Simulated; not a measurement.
# TiCo, PBE0: a self-consistent calculation at fixed positions

Program: an electronic-structure code (development build), plane waves with its own PAW datasets. The cell is a known structure type with other elements put in, at an estimated volume. It was generated, and needn't be a real material.

## Input

Lengths are in Å, energies in eV and positions fractional. Keys for the starting density, mixing and convergence are left out.

```yaml
crystal:
  lattice:
    - [2.917891, 0.0, 0.0]
    - [0.0, 2.917891, 0.0]
    - [0.0, 0.0, 2.917891]
  atoms:
    - { symbol: Ti, position: [0.5, 0.5, 0.5] }
    - { symbol: Co, position: [0.0, 0.0, 0.0] }
kpoints:
  mp_grid: { grid: [4, 4, 4], shift: [0, 0, 0] }
magnetization:
  spin_polarized: false
scf:
  occupations: { method: fermi_dirac, width: 0.1229 }
hamiltonian:
  pseudopotentials: { kind: paw }
  xc: pbe0
basis:
  ecutwfc: 420
```

## Result

The hybrid ran on the mesh above. Its free energy and density were then corrected to a 6×6×6 mesh, by adding the change that a PBE run showed between the two meshes.

- Free energy: -7623.4964 eV per cell, -3811.7482 eV per atom (its zero depends on the PAW datasets)
- Valence electrons: 29
- k-points at the start of the run: 10
- Spin: not polarised

Electrons near each atom are the smooth valence density's integral over a sphere (radii in Å: Ti 1.40, Co 1.39). The spheres may overlap, only waves up to 11 Å⁻¹ are summed, and the values aren't ionic charges.

| Atom | Electrons |
|---|---|
| Ti 1 | 11.34 |
| Co 2 | 17.22 |

Long-wave Fourier components of the smooth valence density, as its integral over the cell times exp(-iG·r), in electrons:

| h k l | d, Å | Re | Im |
|---|---|---|---|
| 0 0 1 | 2.918 | 5.44 | 0.00 |
| 0 1 0 | 2.918 | 5.44 | 0.00 |
| 1 0 0 | 2.918 | 5.44 | 0.00 |
| 0 1 1 | 2.063 | 14.7 | 0.00 |
| 0 1 -1 | 2.063 | 14.7 | 0.00 |
| 1 0 1 | 2.063 | 14.7 | 0.00 |
| 1 0 -1 | 2.063 | 14.7 | 0.00 |
| 1 1 0 | 2.063 | 14.7 | 0.00 |
| 1 -1 0 | 2.063 | 14.7 | 0.00 |
| 1 1 1 | 1.685 | 4.34 | 0.00 |
| 1 1 -1 | 1.685 | 4.34 | 0.00 |
| 1 -1 1 | 1.685 | 4.34 | 0.00 |
| 1 -1 -1 | 1.685 | 4.34 | 0.00 |
| 0 0 2 | 1.459 | 9.61 | 0.00 |

A later search on this cell and these settings reached a state 46 meV per atom lower, so the state above isn't the ground state.
